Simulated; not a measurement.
# Hg3Hf, HSE06: a self-consistent calculation at fixed positions

Program: an electronic-structure code (development build), plane waves with its own PAW datasets. The cell is a known structure type with other elements put in, then strained and with its atoms displaced. It was generated, and needn't be a real material.

## Input

Lengths are in Å, energies in eV and positions fractional. Keys for the starting density, mixing and convergence are left out.

```yaml
crystal:
  lattice:
    - [4.706009, -0.029115, -0.105901]
    - [-0.029115, 4.571872, -0.049324]
    - [-0.103308, -0.048116, 4.406389]
  atoms:
    - { symbol: Hg, position: [0.983314, 0.538192, 0.537] }
    - { symbol: Hg, position: [0.457204, 0.967085, 0.538946] }
    - { symbol: Hg, position: [0.506116, 0.463259, 0.985372] }
    - { symbol: Hf, position: [0.975978, 0.961476, 0.980081] }
kpoints:
  mp_grid: { grid: [2, 3, 3], shift: [0, 0, 0] }
magnetization:
  spin_polarized: false
scf:
  occupations: { method: fermi_dirac }
hamiltonian:
  pseudopotentials: { kind: paw }
  xc: hse06
basis:
  ecutwfc: 420
```

## Result

The hybrid ran on the mesh above. Its free energy and density were then corrected to a 4×4×4 mesh, by adding the change that a PBE run showed between the two meshes.

- Free energy: -57171.0513 eV per cell, -14292.7628 eV per atom (its zero depends on the PAW datasets)
- Valence electrons: 86
- k-points at the start of the run: 10
- Spin: not polarised

Electrons near each atom are the smooth valence density's integral over a sphere (radii in Å: Hg 1.40, Hf 1.40). The spheres may overlap, only waves up to 11 Å⁻¹ are summed, and the values aren't ionic charges.

| Atom | Electrons |
|---|---|
| Hg 1 | 18.66 |
| Hg 2 | 18.61 |
| Hg 3 | 18.58 |
| Hf 4 | 23.64 |

Long-wave Fourier components of the smooth valence density, as its integral over the cell times exp(-iG·r), in electrons:

| h k l | d, Å | Re | Im |
|---|---|---|---|
| 1 0 0 | 4.702 | 5.46 | 1.24 |
| 0 1 0 | 4.571 | 5.08 | 8.56 |
| 0 0 1 | 4.402 | 5.77 | 11.6 |
| 1 -1 0 | 3.299 | 5.05 | -10.7 |
| 1 0 -1 | 3.290 | 3.91 | 4.33 |
| 1 1 0 | 3.256 | 4.72 | 5.23 |
| 0 1 -1 | 3.206 | 6.05 | -5.61 |
| 1 0 1 | 3.142 | 4.13 | 6.15 |
| 0 1 1 | 3.136 | 2.73 | -3.11 |
| 1 1 -1 | 2.679 | 46.2 | 13.9 |
| 1 -1 -1 | 2.661 | 45.9 | 2.15 |
| 1 -1 1 | 2.620 | 48.1 | -2.18 |
| 1 1 1 | 2.560 | 44.0 | 9.16 |
| 2 0 0 | 2.351 | 41.2 | 10.5 |

This state isn't known to be the ground state.
